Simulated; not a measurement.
# Ag4Hg2S4, PBE: a self-consistent calculation at fixed positions

Program: an electronic-structure code (development build), plane waves with its own PAW datasets. The cell matches entry 9009717 of the Crystallography Open Database, at 1.019 times its volume per atom.

## Input

Lengths are in Å, energies in eV and positions fractional. Keys for the starting density, mixing and convergence are left out.

```yaml
crystal:
  lattice:
    - [4.06428, 0.0, 0.0]
    - [0.0, 8.054305, 0.0]
    - [-1.949263, 0.0, 6.32833]
  atoms:
    - { symbol: Ag, position: [0.6297, 0.1511, 0.4081] }
    - { symbol: Ag, position: [0.3703, 0.6511, 0.0919] }
    - { symbol: Ag, position: [0.3703, 0.8489, 0.5919] }
    - { symbol: Ag, position: [0.6297, 0.3489, 0.9081] }
    - { symbol: Hg, position: [0.0, 0.0, 0.0] }
    - { symbol: Hg, position: [0.0, 0.5, 0.5] }
    - { symbol: S, position: [0.2014, 0.3705, 0.2338] }
    - { symbol: S, position: [0.7986, 0.8705, 0.2662] }
    - { symbol: S, position: [0.7986, 0.6295, 0.7662] }
    - { symbol: S, position: [0.2014, 0.1295, 0.7338] }
kpoints:
  mp_grid: { grid: [5, 3, 3], shift: [0.5, 0.5, 0.5] }
magnetization:
  spin_polarized: false
scf:
  occupations: { method: fermi_dirac }
  lower_state_search: "off"
hamiltonian:
  pseudopotentials: { kind: paw }
  xc: pbe
basis:
  ecutwfc: 420
```

## Result

- Free energy: -61598.0034 eV per cell, -6159.8003 eV per atom (its zero depends on the PAW datasets)
- Energy extrapolated to zero smearing: -61598.0032 eV per cell
- Valence electrons: 140
- k-points at the start of the run: 16
- Spin: not polarised

Electrons near each atom are the smooth valence density's integral over a sphere (radii in Å: Ag 1.40, Hg 1.40, S 1.32). The spheres may overlap, only waves up to 11 Å⁻¹ are summed, and the values aren't ionic charges.

| Atom | Electrons |
|---|---|
| Ag 1 | 17.98 |
| Ag 2 | 17.98 |
| Ag 3 | 17.98 |
| Ag 4 | 17.98 |
| Hg 5 | 18.63 |
| Hg 6 | 18.63 |
| S 7 | 5.32 |
| S 8 | 5.32 |
| S 9 | 5.32 |
| S 10 | 5.32 |

Long-wave Fourier components of the smooth valence density, as its integral over the cell times exp(-iG·r), in electrons:

| h k l | d, Å | Re | Im |
|---|---|---|---|
| 0 1 1 | 4.976 | 0.31 | 0.00 |
| 0 1 -1 | 4.976 | 0.31 | 0.00 |
| 0 2 0 | 4.027 | 10.1 | 0.00 |
| 1 0 0 | 3.884 | -6.25 | 0.00 |
| 1 1 0 | 3.499 | 23.9 | 0.00 |
| 1 -1 0 | 3.499 | -23.9 | 0.00 |
| 1 1 -1 | 3.477 | 24.7 | 0.00 |
| 1 -1 -1 | 3.477 | 24.7 | 0.00 |
| 0 2 1 | 3.397 | -15.8 | 0.00 |
| 0 2 -1 | 3.397 | 15.8 | 0.00 |
| 0 0 2 | 3.164 | 36.0 | 0.00 |
| 0 1 2 | 2.945 | 35.6 | 0.00 |
| 0 1 -2 | 2.945 | -35.6 | 0.00 |
| 1 0 -2 | 2.908 | 42.5 | 0.00 |

This state isn't known to be the ground state.
